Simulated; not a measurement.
# Co2Si2F2Rh3BLu, r2SCAN: a self-consistent calculation at fixed positions

Program: an electronic-structure code (development build), plane waves with its own PAW datasets. The cell is a stack of two films. It was generated, and needn't be a real material.

## Input

Lengths are in Å, energies in eV and positions fractional. Keys for the starting density, mixing and convergence are left out.

```yaml
crystal:
  lattice:
    - [5.564148, -0.097294, -0.070163]
    - [-0.069343, 3.855044, -0.040953]
    - [-0.0982, -0.08042, 7.658192]
  atoms:
    - { symbol: Co, position: [0.781908, 0.932373, 0.267856] }
    - { symbol: Co, position: [0.925249, 0.428884, 0.038477] }
    - { symbol: Si, position: [0.066428, 0.947703, 0.119] }
    - { symbol: Si, position: [0.667574, 0.439558, 0.192824] }
    - { symbol: F, position: [0.407103, 0.935251, 0.355162] }
    - { symbol: F, position: [0.014994, 0.431141, 0.420771] }
    - { symbol: Rh, position: [0.796136, 0.475571, 0.592892] }
    - { symbol: Rh, position: [0.790242, 0.979559, 0.823367] }
    - { symbol: Rh, position: [0.298069, 0.969852, 0.593761] }
    - { symbol: B, position: [0.79158, 0.97025, 0.593376] }
    - { symbol: Lu, position: [0.296356, 0.490007, 0.813448] }
kpoints:
  mp_grid: { grid: [3, 5, 3], shift: [0.0, 0.0, 0.5] }
magnetization:
  spin_polarized: false
scf:
  occupations: { method: cold, width: 0.0265 }
  lower_state_search: "off"
hamiltonian:
  pseudopotentials: { kind: paw }
  xc: r2scan
basis:
  ecutwfc: 500
```

## Result

- Free energy: -47299.1730 eV per cell, -4299.9248 eV per atom (its zero depends on the PAW datasets)
- Energy extrapolated to zero smearing: -47299.1731 eV per cell
- Valence electrons: 135
- k-points at the start of the run: 23
- Spin: not polarised

Electrons near each atom are the smooth valence density's integral over a sphere (radii in Å: Co 1.39, Si 1.40, F 0.96, Rh 1.40, B 1.15, Lu 1.40). The spheres may overlap, only waves up to 11 Å⁻¹ are summed, and the values aren't ionic charges.

| Atom | Electrons |
|---|---|
| Co 1 | 17.31 |
| Co 2 | 17.55 |
| Si 3 | 4.01 |
| Si 4 | 4.36 |
| F 5 | 6.73 |
| F 6 | 6.79 |
| Rh 7 | 17.01 |
| Rh 8 | 16.63 |
| Rh 9 | 16.32 |
| B 10 | 3.76 |
| Lu 11 | 22.98 |

Long-wave Fourier components of the smooth valence density, as its integral over the cell times exp(-iG·r), in electrons:

| h k l | d, Å | Re | Im |
|---|---|---|---|
| 0 0 1 | 7.655 | -5.03 | 20.6 |
| 1 0 0 | 5.560 | 17.0 | 14.8 |
| 1 0 -1 | 4.555 | -9.09 | 11.7 |
| 1 0 1 | 4.444 | 29.7 | -3.41 |
| 0 1 0 | 3.853 | -4.88 | 0.72 |
| 0 0 2 | 3.828 | -11.7 | 3.21 |
| 0 1 -1 | 3.472 | -18.4 | 10.2 |
| 0 1 1 | 3.412 | -10.5 | -21.8 |
| 1 -1 0 | 3.221 | -13.9 | 18.6 |
| 1 0 -2 | 3.192 | 5.85 | 5.46 |
| 1 0 2 | 3.115 | 22.7 | -8.50 |
| 1 1 0 | 3.115 | -14.3 | 2.69 |
| 1 -1 1 | 2.972 | 1.96 | 26.8 |
| 1 -1 -1 | 2.966 | 10.8 | 15.7 |

This state isn't known to be the ground state.
